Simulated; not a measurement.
# GaMn3NEu4Pb4, PBE: a self-consistent calculation at fixed positions

Program: an electronic-structure code (development build), plane waves with its own PAW datasets. The cell is a stack of two films. It was generated, and needn't be a real material.

## Input

Lengths are in Å, energies in eV and positions fractional. Keys for the starting density, mixing and convergence are left out.

```yaml
crystal:
  lattice:
    - [3.820085, 0.01949, 0.013391]
    - [0.01949, 3.784241, 0.038663]
    - [0.076855, 0.2219, 21.98166]
  atoms:
    - { symbol: Ga, position: [0.121331, 0.504527, 0.046394] }
    - { symbol: Mn, position: [0.608962, 0.009978, 0.046165] }
    - { symbol: Mn, position: [0.108364, 0.003306, 0.140585] }
    - { symbol: Mn, position: [0.612969, 0.516258, 0.139474] }
    - { symbol: "N", position: [0.609828, 0.006163, 0.142738] }
    - { symbol: Eu, position: [0.290028, 0.33488, 0.240673] }
    - { symbol: Eu, position: [0.299498, 0.328007, 0.43947] }
    - { symbol: Eu, position: [0.316149, 0.317712, 0.641021] }
    - { symbol: Eu, position: [0.290323, 0.316766, 0.838614] }
    - { symbol: Pb, position: [0.798162, 0.833628, 0.33827] }
    - { symbol: Pb, position: [0.794813, 0.829062, 0.539201] }
    - { symbol: Pb, position: [0.789038, 0.829807, 0.737284] }
    - { symbol: Pb, position: [0.791135, 0.836368, 0.937154] }
kpoints:
  mp_grid: { grid: [5, 5, 1], shift: [0.0, 0.5, 0.0] }
magnetization:
  spin_polarized: false
scf:
  occupations: { method: fermi_dirac }
  lower_state_search: "off"
hamiltonian:
  pseudopotentials: { kind: paw }
  xc: pbe
basis:
  ecutwfc: 420
```

## Result

- Free energy: -98531.2916 eV per cell, -7579.3301 eV per atom (its zero depends on the PAW datasets)
- Energy extrapolated to zero smearing: -98529.5006 eV per cell
- Valence electrons: 187
- k-points at the start of the run: 13
- Spin: not polarised

Electrons near each atom are the smooth valence density's integral over a sphere (radii in Å: Ga 1.40, Mn 1.40, N 1.02, Eu 1.40, Pb 1.40). The spheres may overlap, only waves up to 11 Å⁻¹ are summed, and the values aren't ionic charges.

| Atom | Electrons |
|---|---|
| Ga 1 | 12.02 |
| Mn 2 | 14.51 |
| Mn 3 | 15.11 |
| Mn 4 | 15.19 |
| N 5 | 5.08 |
| Eu 6 | 14.87 |
| Eu 7 | 14.71 |
| Eu 8 | 14.72 |
| Eu 9 | 14.72 |
| Pb 10 | 12.08 |
| Pb 11 | 12.07 |
| Pb 12 | 12.09 |
| Pb 13 | 12.09 |

Long-wave Fourier components of the smooth valence density, as its integral over the cell times exp(-iG·r), in electrons:

| h k l | d, Å | Re | Im |
|---|---|---|---|
| 0 0 1 | 21.978 | 23.3 | -19.8 |
| 0 0 2 | 10.989 | 3.48 | -27.4 |
| 0 0 3 | 7.326 | -11.8 | -19.2 |
| 0 0 4 | 5.495 | -15.7 | -3.06 |
| 0 0 5 | 4.396 | -5.26 | -4.99 |
| 1 0 0 | 3.820 | -8.45 | -4.89 |
| 0 1 0 | 3.784 | 3.09 | -8.35 |
| 1 0 1 | 3.768 | -3.40 | 8.69 |
| 1 0 -1 | 3.759 | 1.62 | 4.43 |
| 0 1 1 | 3.741 | 3.85 | 4.58 |
| 0 1 -1 | 3.716 | 8.74 | 4.34 |
| 0 0 6 | 3.663 | 5.96 | 4.21 |
| 1 0 2 | 3.616 | 2.04 | 16.9 |
| 1 0 -2 | 3.600 | 1.71 | 5.06 |

This state isn't known to be the ground state.
